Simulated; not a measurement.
# Y2Sb2O2, r2SCAN: a self-consistent calculation at fixed positions

Program: an electronic-structure code (development build), plane waves with its own PAW datasets. The cell is a known structure type with other elements put in, then strained and with its atoms displaced. It was generated, and needn't be a real material.

## Input

Lengths are in Å, energies in eV and positions fractional. Keys for the starting density, mixing and convergence are left out.

```yaml
crystal:
  lattice:
    - [4.236461, -0.074203, -0.096731]
    - [-2.182493, 3.827954, -0.036356]
    - [-2.300063, 1.138489, 7.180927]
  atoms:
    - { symbol: "Y", position: [0.192238, 0.75886, 0.726501] }
    - { symbol: "Y", position: [0.71097, 0.244557, 0.264048] }
    - { symbol: Sb, position: [0.335485, 0.583139, 0.085572] }
    - { symbol: Sb, position: [0.613709, 0.297922, 0.914733] }
    - { symbol: O, position: [0.08037, 0.901445, 0.324576] }
    - { symbol: O, position: [0.933606, 0.179966, 0.613139] }
kpoints:
  mp_grid: { grid: [5, 5, 3], shift: [0.0, 0.5, 0.0] }
magnetization:
  spin_polarized: false
scf:
  occupations: { method: cold, width: 0.0991 }
hamiltonian:
  pseudopotentials: { kind: paw }
  xc: r2scan
basis:
  ecutwfc: 500
```

## Result

- Free energy: -21853.5250 eV per cell, -3642.2542 eV per atom (its zero depends on the PAW datasets)
- Energy extrapolated to zero smearing: -21853.5250 eV per cell
- Valence electrons: 64
- k-points at the start of the run: 38
- Spin: not polarised

Electrons near each atom are the smooth valence density's integral over a sphere (radii in Å: Y 1.40, Sb 1.40, O 0.95). The spheres may overlap, only waves up to 11 Å⁻¹ are summed, and the values aren't ionic charges.

| Atom | Electrons |
|---|---|
| Y 1 | 9.09 |
| Y 2 | 9.16 |
| Sb 3 | 13.69 |
| Sb 4 | 13.73 |
| O 5 | 5.56 |
| O 6 | 5.56 |

Long-wave Fourier components of the smooth valence density, as its integral over the cell times exp(-iG·r), in electrons:

| h k l | d, Å | Re | Im |
|---|---|---|---|
| 0 0 1 | 7.150 | 13.9 | -1.48 |
| 0 1 0 | 3.758 | -5.29 | -6.54 |
| 1 -1 -1 | 3.707 | -7.19 | 3.09 |
| 0 0 2 | 3.575 | -4.69 | -1.63 |
| 1 0 0 | 3.551 | -3.19 | -2.24 |
| 1 -1 0 | 3.521 | -13.4 | -2.51 |
| 0 1 1 | 3.519 | -12.9 | -1.32 |
| 1 0 -1 | 3.512 | -17.0 | -3.37 |
| 0 1 -1 | 3.162 | -13.7 | -2.69 |
| 1 -1 -2 | 3.101 | -15.8 | 8.17 |
| 1 0 1 | 2.928 | -14.8 | -0.47 |
| 1 0 -2 | 2.864 | 2.66 | 3.78 |
| 1 -1 1 | 2.799 | 0.03 | -3.71 |
| 0 1 2 | 2.776 | 0.01 | 1.44 |

This state isn't known to be the ground state.
